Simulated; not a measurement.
# Cu4Tb4Si2S2Zr2, r2SCAN: a self-consistent calculation at fixed positions

Program: an electronic-structure code (development build), plane waves with its own PAW datasets. The cell is a stack of two films. It was generated, and needn't be a real material.

## Input

Lengths are in Å, energies in eV and positions fractional. Keys for the starting density, mixing and convergence are left out.

```yaml
crystal:
  lattice:
    - [3.41724, -0.001398, 0.001991]
    - [0.001406, -3.466315, -0.009261]
    - [0.012742, 0.058919, 22.104766]
  atoms:
    - { symbol: Cu, position: [0.383588, 0.961516, 0.11428] }
    - { symbol: Cu, position: [0.499191, 0.923106, 0.270831] }
    - { symbol: Cu, position: [0.417108, 0.951575, 0.413661] }
    - { symbol: Cu, position: [0.436238, 0.974267, 0.572626] }
    - { symbol: Tb, position: [0.975567, 0.515421, 0.035736] }
    - { symbol: Tb, position: [0.005637, 0.447222, 0.178666] }
    - { symbol: Tb, position: [0.920057, 0.446151, 0.337252] }
    - { symbol: Tb, position: [0.892558, 0.49786, 0.491982] }
    - { symbol: Si, position: [0.262638, 0.304806, 0.806575] }
    - { symbol: Si, position: [0.720799, 0.778721, 0.805034] }
    - { symbol: S, position: [0.712199, 0.21427, 0.656781] }
    - { symbol: S, position: [0.160982, 0.712659, 0.936195] }
    - { symbol: Zr, position: [0.756451, 0.285339, 0.893024] }
    - { symbol: Zr, position: [0.19479, 0.779982, 0.696461] }
kpoints:
  mp_grid: { grid: [5, 5, 1], shift: [0.5, 0.5, 0.0] }
magnetization:
  spin_polarized: false
scf:
  occupations: { method: fermi_dirac }
  lower_state_search: standard
hamiltonian:
  pseudopotentials: { kind: paw }
  xc: r2scan
total_charge: 2
basis:
  ecutwfc: 500
```

## Result

- Free energy: -77843.5666 eV per cell, -5560.2548 eV per atom (its zero depends on the PAW datasets)
- Energy extrapolated to zero smearing: -77843.2940 eV per cell
- Valence electrons: 194
- k-points at the start of the run: 13
- Spin: not polarised

Electrons near each atom are the smooth valence density's integral over a sphere (radii in Å: Cu 1.40, Tb 1.40, Si 1.40, S 1.32, Zr 1.40). The spheres may overlap, only waves up to 11 Å⁻¹ are summed, and the values aren't ionic charges.

| Atom | Electrons |
|---|---|
| Cu 1 | 18.63 |
| Cu 2 | 18.44 |
| Cu 3 | 18.44 |
| Cu 4 | 18.45 |
| Tb 5 | 16.93 |
| Tb 6 | 16.89 |
| Tb 7 | 16.81 |
| Tb 8 | 16.72 |
| Si 9 | 3.80 |
| Si 10 | 3.76 |
| S 11 | 5.60 |
| S 12 | 5.77 |
| Zr 13 | 10.48 |
| Zr 14 | 10.00 |

Long-wave Fourier components of the smooth valence density, as its integral over the cell times exp(-iG·r), in electrons:

| h k l | d, Å | Re | Im |
|---|---|---|---|
| 0 0 1 | 22.105 | -13.3 | -37.6 |
| 0 0 2 | 11.052 | 9.19 | -8.37 |
| 0 0 3 | 7.368 | -3.21 | -3.00 |
| 0 0 4 | 5.526 | -12.1 | -6.65 |
| 0 0 5 | 4.421 | -15.9 | 1.61 |
| 0 0 6 | 3.684 | -5.97 | -4.75 |
| 0 1 0 | 3.466 | 8.62 | 10.8 |
| 0 1 -1 | 3.427 | -21.3 | -5.82 |
| 0 1 1 | 3.422 | -15.2 | -4.85 |
| 1 0 0 | 3.417 | -5.07 | -7.74 |
| 1 0 1 | 3.378 | 18.6 | -0.61 |
| 1 0 -1 | 3.377 | 23.3 | -3.38 |
| 0 1 -2 | 3.312 | -13.9 | 10.3 |
| 0 1 2 | 3.302 | -1.68 | -11.5 |

This state isn't known to be the ground state.
